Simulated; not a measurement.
# F8Zn2Sr2, r2SCAN: a self-consistent calculation at fixed positions

Program: an electronic-structure code (development build), plane waves with its own PAW datasets. The cell is a slab in vacuum. It was generated, and needn't be a real material.

## Input

Lengths are in Å, energies in eV and positions fractional. Keys for the starting density, mixing and convergence are left out.

```yaml
crystal:
  lattice:
    - [10.176413, 0.0, 0.0]
    - [1.499381, -5.115947, 0.0]
    - [0.0, 0.0, 19.64481627]
  atoms:
    - { symbol: F, position: [0.76216, 0.269813, 0.45414259] }
    - { symbol: F, position: [0.970042, 0.266205, 0.55407855] }
    - { symbol: F, position: [0.534737, 0.089161, 0.52993163] }
    - { symbol: F, position: [0.100344, 0.722556, 0.51001253] }
    - { symbol: F, position: [0.478896, 0.618445, 0.48850342] }
    - { symbol: F, position: [0.812802, 0.840764, 0.54361068] }
    - { symbol: F, position: [0.252615, 0.012775, 0.56731588] }
    - { symbol: F, position: [0.127731, 0.175818, 0.43268412] }
    - { symbol: Zn, position: [0.690867, 0.168638, 0.52615488] }
    - { symbol: Zn, position: [0.092071, 0.937544, 0.56678069] }
    - { symbol: Sr, position: [0.922521, 0.521207, 0.44814014] }
    - { symbol: Sr, position: [0.30819, 0.342996, 0.48721412] }
kpoints:
  mp_grid: { grid: [2, 4, 1], shift: [0.5, 0.0, 0.0] }
magnetization:
  spin_polarized: false
scf:
  occupations: { method: fermi_dirac }
  lower_state_search: "off"
hamiltonian:
  pseudopotentials: { kind: paw }
  xc: r2scan
efield:
  axis: 3
  dipole_correction: true
  amplitude: -0.056
basis:
  ecutwfc: 500
```

## Result

- Free energy: -20248.9751 eV per cell, -1687.4146 eV per atom (its zero depends on the PAW datasets)
- Energy extrapolated to zero smearing: -20248.9751 eV per cell
- Valence electrons: 100
- k-points at the start of the run: 4
- Spin: not polarised

Electrons near each atom are the smooth valence density's integral over a sphere (radii in Å: F 0.96, Zn 1.40, Sr 1.40). The spheres may overlap, only waves up to 11 Å⁻¹ are summed, and the values aren't ionic charges.

| Atom | Electrons |
|---|---|
| F 1 | 6.80 |
| F 2 | 6.74 |
| F 3 | 6.77 |
| F 4 | 6.91 |
| F 5 | 6.66 |
| F 6 | 6.73 |
| F 7 | 6.76 |
| F 8 | 6.71 |
| Zn 9 | 12.36 |
| Zn 10 | 13.07 |
| Sr 11 | 7.98 |
| Sr 12 | 7.95 |

Long-wave Fourier components of the smooth valence density, as the integral over the cell of the density times exp(-iG·r), in electrons:

| h k l | d, Å | Re | Im |
|---|---|---|---|
| 0 0 1 | 19.645 | -95.0 | 6.48 |
| 0 0 2 | 9.822 | 81.1 | -12.0 |
| 1 0 0 | 9.766 | 16.4 | -0.62 |
| 1 0 1 | 8.745 | -12.5 | 1.27 |
| 1 0 -1 | 8.745 | -16.1 | -1.45 |
| 1 0 2 | 6.925 | 5.60 | -0.54 |
| 1 0 -2 | 6.925 | 11.6 | 4.43 |
| 0 0 3 | 6.548 | -61.0 | 15.8 |
| 1 0 3 | 5.439 | 2.40 | -1.09 |
| 1 0 -3 | 5.439 | -3.59 | -7.46 |
| 1 1 0 | 5.168 | 9.75 | 0.21 |
| 0 1 0 | 5.116 | 14.7 | -16.5 |
| 1 1 1 | 4.998 | -11.2 | 2.46 |
| 1 1 -1 | 4.998 | -7.45 | -5.83 |

This state isn't known to be the ground state.
